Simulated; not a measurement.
# NaCeSe2, PBE: a self-consistent calculation at fixed positions

Program: an electronic-structure code (development build), plane waves with its own PAW datasets. The cell is a known structure type with other elements put in, at an estimated volume. It was generated, and needn't be a real material.

## Input

Lengths are in Å, energies in eV and positions fractional. Keys for the starting density, mixing and convergence are left out.

```yaml
crystal:
  lattice:
    - [2.0873333, 3.61536525, 0.0]
    - [-2.0873333, 3.61536525, 0.0]
    - [0.0, -2.41024082, 7.12517115]
  atoms:
    - { symbol: Na, position: [0.0, 0.0, 0.0] }
    - { symbol: Ce, position: [0.5, 0.5, 0.5], spin: 1, spin_axis: [1.0, 0.0, 0.0] }
    - { symbol: Se, position: [0.24238, 0.24238, 0.72714] }
    - { symbol: Se, position: [0.75762, 0.75762, 0.27286] }
kpoints:
  mp_grid: { grid: [5, 5, 3], shift: [0.0, 0.0, 0.5] }
magnetization:
  noncollinear: true
  spin_orbit: false
  spin_spiral: { q: [0.0, 0.0, 0.0] }
scf:
  occupations: { method: fermi_dirac }
hamiltonian:
  pseudopotentials: { kind: paw }
  xc: pbe
basis:
  ecutwfc: 420
```

## Result

- Free energy: -19006.6818 eV per cell, -4751.6704 eV per atom (its zero depends on the PAW datasets)
- Energy extrapolated to zero smearing: -19006.5879 eV per cell
- Valence electrons: 53
- k-points at the start of the run: 24
- Spin: spinor wavefunctions

Electrons near each atom are the smooth valence density's integral over a sphere (radii in Å: Na 1.40, Ce 1.40, Se 1.40). The spheres may overlap, only waves up to 11 Å⁻¹ are summed, and the values aren't ionic charges. The spin moments are the program's own, under a smooth weight round each atom that overlaps its neighbours', so an atom can show some of a neighbour's spin and they needn't add up to the total. Each is in the spiral's frame at its atom.

| Atom | Electrons | Spin moment (x, y, z), μB |
|---|---|---|
| Na 1 | 8.21 | 0.00, 0.00, 0.00 |
| Ce 2 | 9.32 | 0.85, 0.00, 0.00 |
| Se 3 | 15.14 | -0.01, 0.00, 0.00 |
| Se 4 | 15.14 | -0.01, 0.00, 0.00 |

Long-wave Fourier components of the smooth valence density, as its integral over the cell times exp(-iG·r), in electrons:

| h k l | d, Å | Re | Im |
|---|---|---|---|
| 0 0 1 | 7.125 | -5.80 | 0.00 |
| 1 0 0 | 3.565 | 2.37 | 0.00 |
| 0 1 0 | 3.565 | 2.37 | 0.00 |
| 1 1 -1 | 3.565 | 2.37 | 0.00 |
| 0 0 2 | 3.563 | -10.2 | 0.00 |
| 1 0 -1 | 3.425 | -11.0 | 0.00 |
| 0 1 -1 | 3.425 | -11.0 | 0.00 |
| 1 1 0 | 3.425 | -11.0 | 0.00 |
| 1 0 1 | 2.994 | 32.7 | 0.00 |
| 1 1 -2 | 2.994 | 32.7 | 0.00 |
| 0 1 1 | 2.994 | 32.7 | 0.00 |
| 1 0 -2 | 2.761 | 7.36 | 0.00 |
| 1 1 1 | 2.761 | 7.36 | 0.00 |
| 0 1 -2 | 2.761 | 7.36 | 0.00 |

This state isn't known to be the ground state. An open f shell has many self-consistent states, and a run often ends in a higher one.
